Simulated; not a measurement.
# Bi4S4Br4, a composed functional: a self-consistent calculation at fixed positions

Program: an electronic-structure code (development build), plane waves with its own PAW datasets. The cell is a known structure type with other elements put in, at an estimated volume, with no exact symmetry. It was generated, and needn't be a real material.

## Input

Lengths are in Å, energies in eV and positions fractional. Keys for the starting density, mixing and convergence are left out.

```yaml
crystal:
  lattice:
    - [7.97829882, -0.00090561, -0.08244043]
    - [-0.0010944, 10.08171661, -0.13228914]
    - [-0.04122072, -0.05468871, 3.99950128]
  atoms:
    - { symbol: Bi, position: [0.136229, 0.134803, 0.187181] }
    - { symbol: Bi, position: [0.874512, 0.869388, 0.7423] }
    - { symbol: Bi, position: [0.666912, 0.357818, 0.24897] }
    - { symbol: Bi, position: [0.360995, 0.607978, 0.806732] }
    - { symbol: S, position: [0.794472, 0.026205, 0.22972] }
    - { symbol: S, position: [0.215758, 0.973158, 0.729909] }
    - { symbol: S, position: [0.274843, 0.469733, 0.286108] }
    - { symbol: S, position: [0.702752, 0.540507, 0.718247] }
    - { symbol: Br, position: [0.499788, 0.82001, 0.224002] }
    - { symbol: Br, position: [0.51445, 0.19311, 0.745277] }
    - { symbol: Br, position: [0.977636, 0.675976, 0.223368] }
    - { symbol: Br, position: [0.013681, 0.315305, 0.742034] }
kpoints:
  mp_grid: { grid: [3, 2, 5], shift: [0.0, 0.5, 0.0] }
magnetization:
  spin_polarized: false
scf:
  occupations: { method: fermi_dirac, width: 0.0976 }
  lower_state_search: "off"
hamiltonian:
  pseudopotentials: { kind: paw }
  xc: { exchange: pbe, correlation: pbe }
basis:
  ecutwfc: 420
```

## Result

- Free energy: -64330.8445 eV per cell, -5360.9037 eV per atom (its zero depends on the PAW datasets)
- Energy extrapolated to zero smearing: -64330.8433 eV per cell
- Valence electrons: 112
- k-points at the start of the run: 15
- Spin: not polarised

Electrons near each atom are the smooth valence density's integral over a sphere (radii in Å: Bi 1.40, S 1.32, Br 1.40). The spheres may overlap, only waves up to 11 Å⁻¹ are summed, and the values aren't ionic charges.

| Atom | Electrons |
|---|---|
| Bi 1 | 12.69 |
| Bi 2 | 12.65 |
| Bi 3 | 12.59 |
| Bi 4 | 12.71 |
| S 5 | 5.26 |
| S 6 | 5.25 |
| S 7 | 5.32 |
| S 8 | 5.22 |
| Br 9 | 6.04 |
| Br 10 | 6.07 |
| Br 11 | 6.08 |
| Br 12 | 6.10 |

Long-wave Fourier components of the smooth valence density, as its integral over the cell times exp(-iG·r), in electrons:

| h k l | d, Å | Re | Im |
|---|---|---|---|
| 0 1 0 | 10.079 | -1.17 | -2.26 |
| 1 0 0 | 7.977 | 3.04 | 1.34 |
| 1 -1 0 | 6.257 | 17.2 | 0.83 |
| 1 1 0 | 6.253 | 16.6 | 0.43 |
| 0 2 0 | 5.040 | 0.66 | -0.21 |
| 1 -2 0 | 4.262 | 23.9 | -5.35 |
| 1 2 0 | 4.259 | -25.6 | -2.63 |
| 0 0 1 | 3.998 | 6.37 | 0.19 |
| 2 0 0 | 3.989 | -4.81 | 0.47 |
| 0 1 -1 | 3.751 | 15.7 | 0.65 |
| 2 -1 0 | 3.709 | 30.4 | -4.44 |
| 2 1 0 | 3.708 | -24.0 | 2.18 |
| 0 1 1 | 3.683 | -13.7 | -0.13 |
| 1 0 -1 | 3.604 | -1.98 | -3.64 |

This state isn't known to be the ground state.
